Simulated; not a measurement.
# Ba2Ru3CrO9, PBE: a self-consistent calculation at fixed positions

Program: an electronic-structure code (development build), plane waves with its own PAW datasets. The cell is a crystal's, with a point defect. It was generated, and needn't be a real material.

## Input

Lengths are in Å, energies in eV and positions fractional. Keys for the starting density, mixing and convergence are left out.

```yaml
crystal:
  lattice:
    - [2.782884, 4.831114, 0.003514]
    - [-2.788649, 4.834442, 0.000754]
    - [0.005378, -3.218766, 6.998154]
  atoms:
    - { symbol: Ba, position: [0.008612, 0.98912, 0.998569] }
    - { symbol: Ru, position: [0.516708, 0.492141, 0.50198] }
    - { symbol: Cr, position: [0.21177, 0.213772, 0.643552] }
    - { symbol: Ba, position: [0.787029, 0.783029, 0.347828] }
    - { symbol: O, position: [0.497742, 0.499117, 0.997097] }
    - { symbol: O, position: [0.996564, 0.49753, 0.998458] }
    - { symbol: O, position: [0.499187, 0.99436, 0.998879] }
    - { symbol: Ru, position: [0.362494, 0.379463, 0.099976] }
    - { symbol: Ru, position: [0.634306, 0.631177, 0.901681] }
    - { symbol: O, position: [0.740929, 0.197606, 0.668748] }
    - { symbol: O, position: [0.749997, 0.723097, 0.661619] }
    - { symbol: O, position: [0.193146, 0.739904, 0.668632] }
    - { symbol: O, position: [0.278267, 0.791542, 0.330056] }
    - { symbol: O, position: [0.797754, 0.256178, 0.327234] }
    - { symbol: O, position: [0.250473, 0.279795, 0.337745] }
kpoints:
  mp_grid: { grid: [4, 4, 3], shift: [0.5, 0.0, 0.0] }
magnetization:
  spin_polarized: false
scf:
  occupations: { method: cold, width: 0.1269 }
  lower_state_search: "off"
hamiltonian:
  pseudopotentials: { kind: paw }
  xc: pbe
basis:
  ecutwfc: 420
```

## Result

- Free energy: -38008.3740 eV per cell, -2533.8916 eV per atom (its zero depends on the PAW datasets)
- Energy extrapolated to zero smearing: -38008.3667 eV per cell
- Valence electrons: 136
- k-points at the start of the run: 24
- Spin: not polarised

Electrons near each atom are the smooth valence density's integral over a sphere (radii in Å: Ba 1.40, Ru 1.40, Cr 1.40, O 0.95). The spheres may overlap, only waves up to 11 Å⁻¹ are summed, and the values aren't ionic charges.

| Atom | Electrons |
|---|---|
| Ba 1 | 7.48 |
| Ru 2 | 15.32 |
| Cr 3 | 12.46 |
| Ba 4 | 7.48 |
| O 5 | 6.02 |
| O 6 | 6.00 |
| O 7 | 5.93 |
| Ru 8 | 16.49 |
| Ru 9 | 16.75 |
| O 10 | 5.53 |
| O 11 | 5.53 |
| O 12 | 5.51 |
| O 13 | 5.55 |
| O 14 | 5.56 |
| O 15 | 5.53 |

Long-wave Fourier components of the smooth valence density, as its integral over the cell times exp(-iG·r), in electrons:

| h k l | d, Å | Re | Im |
|---|---|---|---|
| 0 0 1 | 7.000 | 4.21 | 3.63 |
| 1 1 -1 | 4.709 | -22.9 | 5.57 |
| 0 1 0 | 4.706 | -24.9 | -4.47 |
| 1 0 0 | 4.703 | -21.9 | -4.10 |
| 1 1 0 | 4.391 | 4.84 | -3.14 |
| 0 1 -1 | 4.388 | 2.59 | 3.44 |
| 1 0 -1 | 4.382 | 3.23 | 0.20 |
| 1 0 1 | 3.555 | -11.0 | 3.73 |
| 1 1 -2 | 3.554 | -10.9 | -4.84 |
| 0 1 1 | 3.554 | -10.2 | 6.27 |
| 0 0 2 | 3.500 | 17.7 | -5.67 |
| 1 1 1 | 3.171 | 3.42 | -2.16 |
| 0 1 -2 | 3.170 | 1.22 | 2.10 |
| 1 0 -2 | 3.166 | 1.28 | 3.70 |

This state isn't known to be the ground state.
